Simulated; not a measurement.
# Cd4As4, PBE: a self-consistent calculation at fixed positions

Program: an electronic-structure code (development build), plane waves with its own PAW datasets. The cell is a known structure type with other elements put in, then strained and with its atoms displaced. It was generated, and needn't be a real material.

## Input

Lengths are in Å, energies in eV and positions fractional. Keys for the starting density, mixing and convergence are left out.

```yaml
crystal:
  lattice:
    - [6.141916, -0.051905, -0.005803]
    - [-0.057618, 6.476022, 0.159562]
    - [-0.00383, 0.094861, 3.7977]
  atoms:
    - { symbol: Cd, position: [0.002767, 0.206581, 0.244265] }
    - { symbol: Cd, position: [0.001981, 0.81306, 0.752843] }
    - { symbol: Cd, position: [0.502695, 0.295414, 0.257513] }
    - { symbol: Cd, position: [0.498661, 0.694938, 0.759419] }
    - { symbol: As, position: [0.190953, 0.581452, 0.246967] }
    - { symbol: As, position: [0.804296, 0.419429, 0.757548] }
    - { symbol: As, position: [0.703489, 0.910442, 0.246219] }
    - { symbol: As, position: [0.314221, 0.086852, 0.754495] }
kpoints:
  mp_grid: { grid: [3, 3, 5], shift: [0.0, 0.0, 0.5] }
magnetization:
  spin_polarized: false
scf:
  occupations: { method: fermi_dirac }
  lower_state_search: "off"
hamiltonian:
  pseudopotentials: { kind: paw }
  xc: pbe
basis:
  ecutwfc: 420
```

## Result

- Free energy: -52439.1871 eV per cell, -6554.8984 eV per atom (its zero depends on the PAW datasets)
- Energy extrapolated to zero smearing: -52439.1170 eV per cell
- Valence electrons: 140
- k-points at the start of the run: 23
- Spin: not polarised

Electrons near each atom are the smooth valence density's integral over a sphere (radii in Å: Cd 1.40, As 1.40). The spheres may overlap, only waves up to 11 Å⁻¹ are summed, and the values aren't ionic charges.

| Atom | Electrons |
|---|---|
| Cd 1 | 18.95 |
| Cd 2 | 18.95 |
| Cd 3 | 18.97 |
| Cd 4 | 18.94 |
| As 5 | 14.10 |
| As 6 | 14.12 |
| As 7 | 14.13 |
| As 8 | 14.15 |

Long-wave Fourier components of the smooth valence density, as its integral over the cell times exp(-iG·r), in electrons:

| h k l | d, Å | Re | Im |
|---|---|---|---|
| 0 1 0 | 6.469 | 0.01 | -0.81 |
| 1 0 0 | 6.141 | 0.21 | 0.27 |
| 1 -1 0 | 4.493 | 6.96 | -0.49 |
| 1 1 0 | 4.416 | 5.70 | 0.41 |
| 0 0 1 | 3.794 | 2.37 | 0.00 |
| 0 1 1 | 3.346 | -32.6 | 1.95 |
| 0 2 0 | 3.235 | -24.2 | 1.44 |
| 1 0 -1 | 3.230 | 0.32 | 1.60 |
| 1 0 1 | 3.226 | 0.99 | -1.17 |
| 0 1 -1 | 3.204 | 31.8 | 0.09 |
| 2 0 0 | 3.071 | 23.5 | 0.24 |
| 1 -1 -1 | 2.951 | -32.1 | 0.31 |
| 1 1 1 | 2.926 | 31.8 | 0.36 |
| 1 -2 0 | 2.882 | 33.5 | -4.19 |

This state isn't known to be the ground state.
